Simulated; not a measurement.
# Ba4Te16Al8, r2SCAN: a self-consistent calculation at fixed positions

Program: an electronic-structure code (development build), plane waves with its own PAW datasets. The cell is a slab in vacuum. It was generated, and needn't be a real material.

## Input

Lengths are in Å, energies in eV and positions fractional. Keys for the starting density, mixing and convergence are left out.

```yaml
crystal:
  lattice:
    - [8.577929, 0.0, 0.0]
    - [-0.507115, -6.674531, 0.0]
    - [0.0, 0.0, 33.05060239]
  atoms:
    - { symbol: Ba, position: [0.320906, 0.009932, 0.35924119] }
    - { symbol: Ba, position: [0.340929, 0.912259, 0.61685073] }
    - { symbol: Ba, position: [0.794534, 0.98396, 0.48520233] }
    - { symbol: Ba, position: [0.846868, 0.939871, 0.73787756] }
    - { symbol: Te, position: [0.956046, 0.767699, 0.30408277] }
    - { symbol: Te, position: [0.974123, 0.723554, 0.56605646] }
    - { symbol: Te, position: [0.402364, 0.727126, 0.26297729] }
    - { symbol: Te, position: [0.513545, 0.707069, 0.51450398] }
    - { symbol: Te, position: [0.589758, 0.720142, 0.39192179] }
    - { symbol: Te, position: [0.650821, 0.699608, 0.65649449] }
    - { symbol: Te, position: [0.133476, 0.676468, 0.43331795] }
    - { symbol: Te, position: [0.151136, 0.739287, 0.69009811] }
    - { symbol: Te, position: [0.969797, 0.237395, 0.38835105] }
    - { symbol: Te, position: [0.000696, 0.22131, 0.65950407] }
    - { symbol: Te, position: [0.45486, 0.213328, 0.43506586] }
    - { symbol: Te, position: [0.488901, 0.179628, 0.70268111] }
    - { symbol: Te, position: [0.604268, 0.256343, 0.29895591] }
    - { symbol: Te, position: [0.672335, 0.196168, 0.56565638] }
    - { symbol: Te, position: [0.086209, 0.282636, 0.25718139] }
    - { symbol: Te, position: [0.115392, 0.239209, 0.5220373] }
    - { symbol: Al, position: [0.760004, 0.992718, 0.35807093] }
    - { symbol: Al, position: [0.81955, 0.961708, 0.60430144] }
    - { symbol: Al, position: [0.28692, 0.979494, 0.48270521] }
    - { symbol: Al, position: [0.340969, 0.952059, 0.73703095] }
    - { symbol: Al, position: [0.768113, 0.494743, 0.33957215] }
    - { symbol: Al, position: [0.849059, 0.455444, 0.60291165] }
    - { symbol: Al, position: [0.276053, 0.471463, 0.47846467] }
    - { symbol: Al, position: [0.375431, 0.463581, 0.74281861] }
kpoints:
  mp_grid: { grid: [2, 3, 1], shift: [0.5, 0.5, 0.0] }
magnetization:
  spin_polarized: false
scf:
  occupations: { method: fermi_dirac }
  lower_state_search: "off"
hamiltonian:
  pseudopotentials: { kind: paw }
  xc: r2scan
efield:
  axis: 3
  dipole_correction: true
  amplitude: 0.281
basis:
  ecutwfc: 500
```

## Result

- Free energy: -140111.7108 eV per cell, -5003.9897 eV per atom (its zero depends on the PAW datasets)
- Energy extrapolated to zero smearing: -140111.5287 eV per cell
- Valence electrons: 320
- k-points at the start of the run: 3
- Spin: not polarised

Electrons near each atom are the smooth valence density's integral over a sphere (radii in Å: Ba 1.40, Te 1.40, Al 1.40). The spheres may overlap, only waves up to 11 Å⁻¹ are summed, and the values aren't ionic charges.

| Atom | Electrons |
|---|---|
| Ba 1 | 7.37 |
| Ba 2 | 7.35 |
| Ba 3 | 7.37 |
| Ba 4 | 7.30 |
| Te 5 | 14.06 |
| Te 6 | 14.37 |
| Te 7 | 13.84 |
| Te 8 | 14.18 |
| Te 9 | 14.22 |
| Te 10 | 14.15 |
| Te 11 | 14.21 |
| Te 12 | 14.24 |
| Te 13 | 14.17 |
| Te 14 | 14.11 |
| Te 15 | 14.26 |
| Te 16 | 14.43 |
| Te 17 | 14.14 |
| Te 18 | 14.34 |
| Te 19 | 13.80 |
| Te 20 | 14.27 |
| Al 21 | 1.97 |
| Al 22 | 2.12 |
| Al 23 | 1.87 |
| Al 24 | 2.22 |
| Al 25 | 1.97 |
| Al 26 | 2.10 |
| Al 27 | 2.18 |
| Al 28 | 1.71 |

Long-wave Fourier components of the smooth valence density, as its integral over the cell times exp(-iG·r), in electrons:

| h k l | d, Å | Re | Im |
|---|---|---|---|
| 0 0 1 | 33.051 | -193 | -10.2 |
| 0 0 2 | 16.525 | -15.7 | -1.21 |
| 0 0 3 | 11.017 | 62.8 | 7.72 |
| 1 0 0 | 8.553 | 2.42 | -1.36 |
| 1 0 1 | 8.280 | -9.66 | -2.79 |
| 1 0 -1 | 8.280 | 6.60 | -6.91 |
| 0 0 4 | 8.263 | 17.8 | 11.7 |
| 1 0 2 | 7.596 | 5.65 | -4.00 |
| 1 0 -2 | 7.596 | -7.16 | 15.3 |
| 1 0 3 | 6.756 | -7.96 | 27.4 |
| 1 0 -3 | 6.756 | 16.3 | -2.54 |
| 0 1 0 | 6.675 | 22.9 | 6.98 |
| 0 0 5 | 6.610 | -42.9 | -20.1 |
| 0 1 1 | 6.543 | -20.2 | 10.1 |

This state isn't known to be the ground state.
